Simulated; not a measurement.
# Ge2O4, LDA: a self-consistent calculation at fixed positions

Program: an electronic-structure code (development build), plane waves with its own PAW datasets. The cell is strained, with displaced atoms. It was generated, and needn't be a real material.

## Input

Lengths are in Å, energies in eV and positions fractional. Keys for the starting density, mixing and convergence are left out.

```yaml
crystal:
  lattice:
    - [4.526436, 0.1097, -0.002033]
    - [0.1097, 4.605254, 0.030211]
    - [-0.001323, 0.019665, 2.958273]
  atoms:
    - { symbol: Ge, position: [0.944426, 0.966521, 0.013473] }
    - { symbol: Ge, position: [0.55705, 0.49581, 0.47913] }
    - { symbol: O, position: [0.214462, 0.268952, 0.011197] }
    - { symbol: O, position: [0.237577, 0.838466, 0.463151] }
    - { symbol: O, position: [0.69406, 0.689294, 0.995715] }
    - { symbol: O, position: [0.801046, 0.167021, 0.540691] }
kpoints:
  mp_grid: { grid: [4, 4, 6], shift: [0.5, 0.5, 0.5] }
magnetization:
  spin_polarized: false
scf:
  occupations: { method: fermi_dirac, width: 0.0501 }
  lower_state_search: "off"
hamiltonian:
  pseudopotentials: { kind: paw }
  xc: lda
basis:
  ecutwfc: 420
```

## Result

- Free energy: -10648.6129 eV per cell, -1774.7688 eV per atom (its zero depends on the PAW datasets)
- Energy extrapolated to zero smearing: -10648.6124 eV per cell
- Valence electrons: 52
- k-points at the start of the run: 48
- Spin: not polarised

Electrons near each atom are the smooth valence density's integral over a sphere (radii in Å: Ge 1.40, O 0.95). The spheres may overlap, only waves up to 11 Å⁻¹ are summed, and the values aren't ionic charges.

| Atom | Electrons |
|---|---|
| Ge 1 | 14.66 |
| Ge 2 | 13.79 |
| O 3 | 5.52 |
| O 4 | 5.59 |
| O 5 | 5.86 |
| O 6 | 5.84 |

Long-wave Fourier components of the smooth valence density, as the integral over the cell of the density times exp(-iG·r), in electrons:

| h k l | d, Å | Re | Im |
|---|---|---|---|
| 0 1 0 | 4.601 | 2.61 | 1.53 |
| 1 0 0 | 4.522 | 1.50 | 7.06 |
| 1 1 0 | 3.306 | 18.3 | -2.77 |
| 1 -1 0 | 3.151 | 20.7 | -0.17 |
| 0 0 1 | 2.958 | 0.29 | -2.10 |
| 0 1 1 | 2.503 | 12.4 | 2.38 |
| 1 0 -1 | 2.477 | 15.5 | -0.47 |
| 1 0 1 | 2.474 | 12.4 | 0.53 |
| 0 1 -1 | 2.473 | 9.61 | 1.50 |
| 0 2 0 | 2.300 | 6.16 | 2.16 |
| 2 0 0 | 2.261 | 0.21 | -2.33 |
| 1 1 1 | 2.214 | -13.4 | 3.65 |
| 1 1 -1 | 2.195 | -12.3 | 6.05 |
| 1 -1 -1 | 2.167 | 13.1 | 6.12 |

This state isn't known to be the ground state.
